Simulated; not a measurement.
# H4Cl4, a composed functional: a self-consistent calculation at fixed positions

Program: an electronic-structure code (development build), plane waves with its own PAW datasets. The cell is strained, with displaced atoms. It was generated, and needn't be a real material.

## Input

Lengths are in Å, energies in eV and positions fractional. Keys for the starting density, mixing and convergence are left out.

```yaml
crystal:
  lattice:
    - [-2.733703, 2.623033, 5.413093]
    - [2.70772, -2.796522, 5.486847]
    - [2.84263, 2.831696, -0.049868]
  atoms:
    - { symbol: H, position: [0.998007, 0.992438, 0.971207] }
    - { symbol: H, position: [0.989353, 0.505561, 0.50421] }
    - { symbol: H, position: [0.496828, 0.986701, 0.485338] }
    - { symbol: H, position: [0.499587, 0.486509, 0.029142] }
    - { symbol: Cl, position: [0.249183, 0.251891, 0.010068] }
    - { symbol: Cl, position: [0.243669, 0.752441, 0.48705] }
    - { symbol: Cl, position: [0.753359, 0.24794, 0.473363] }
    - { symbol: Cl, position: [0.739455, 0.762515, 0.003338] }
kpoints:
  mp_grid: { grid: [3, 3, 5], shift: [0.5, 0.0, 0.5] }
magnetization:
  spin_polarized: false
scf:
  occupations: { method: fermi_dirac }
  lower_state_search: "off"
hamiltonian:
  pseudopotentials: { kind: paw }
  xc: { exchange: pbe, correlation: pbe }
basis:
  ecutwfc: 420
```

## Result

- Free energy: -4372.0238 eV per cell, -546.5030 eV per atom (its zero depends on the PAW datasets)
- Energy extrapolated to zero smearing: -4371.9951 eV per cell
- Valence electrons: 32
- k-points at the start of the run: 23
- Spin: not polarised

Electrons near each atom are the smooth valence density's integral over a sphere (radii in Å: H 0.66, Cl 1.28). The spheres may overlap, only waves up to 11 Å⁻¹ are summed, and the values aren't ionic charges.

| Atom | Electrons |
|---|---|
| H 1 | 0.30 |
| H 2 | 0.30 |
| H 3 | 0.30 |
| H 4 | 0.30 |
| Cl 5 | 5.93 |
| Cl 6 | 5.93 |
| Cl 7 | 5.93 |
| Cl 8 | 5.93 |

Long-wave Fourier components of the smooth valence density, as its integral over the cell times exp(-iG·r), in electrons:

| h k l | d, Å | Re | Im |
|---|---|---|---|
| 0 1 0 | 6.334 | 0.57 | 0.03 |
| 1 0 0 | 6.221 | 0.00 | 0.02 |
| 1 1 0 | 5.448 | 0.00 | 0.21 |
| 0 0 1 | 4.011 | 0.06 | -1.63 |
| 1 -1 0 | 3.839 | -0.04 | 0.55 |
| 0 1 -1 | 3.406 | 0.70 | -0.22 |
| 1 0 -1 | 3.399 | -0.66 | -0.17 |
| 0 1 1 | 3.372 | -0.36 | -0.03 |
| 1 0 1 | 3.344 | -0.31 | 0.21 |
| 1 2 0 | 3.308 | -0.29 | -0.09 |
| 1 1 -1 | 3.270 | -13.5 | 0.78 |
| 2 1 0 | 3.259 | 0.58 | 0.02 |
| 1 1 1 | 3.192 | -13.1 | -0.42 |
| 0 2 0 | 3.167 | -13.0 | 0.90 |

This state isn't known to be the ground state.
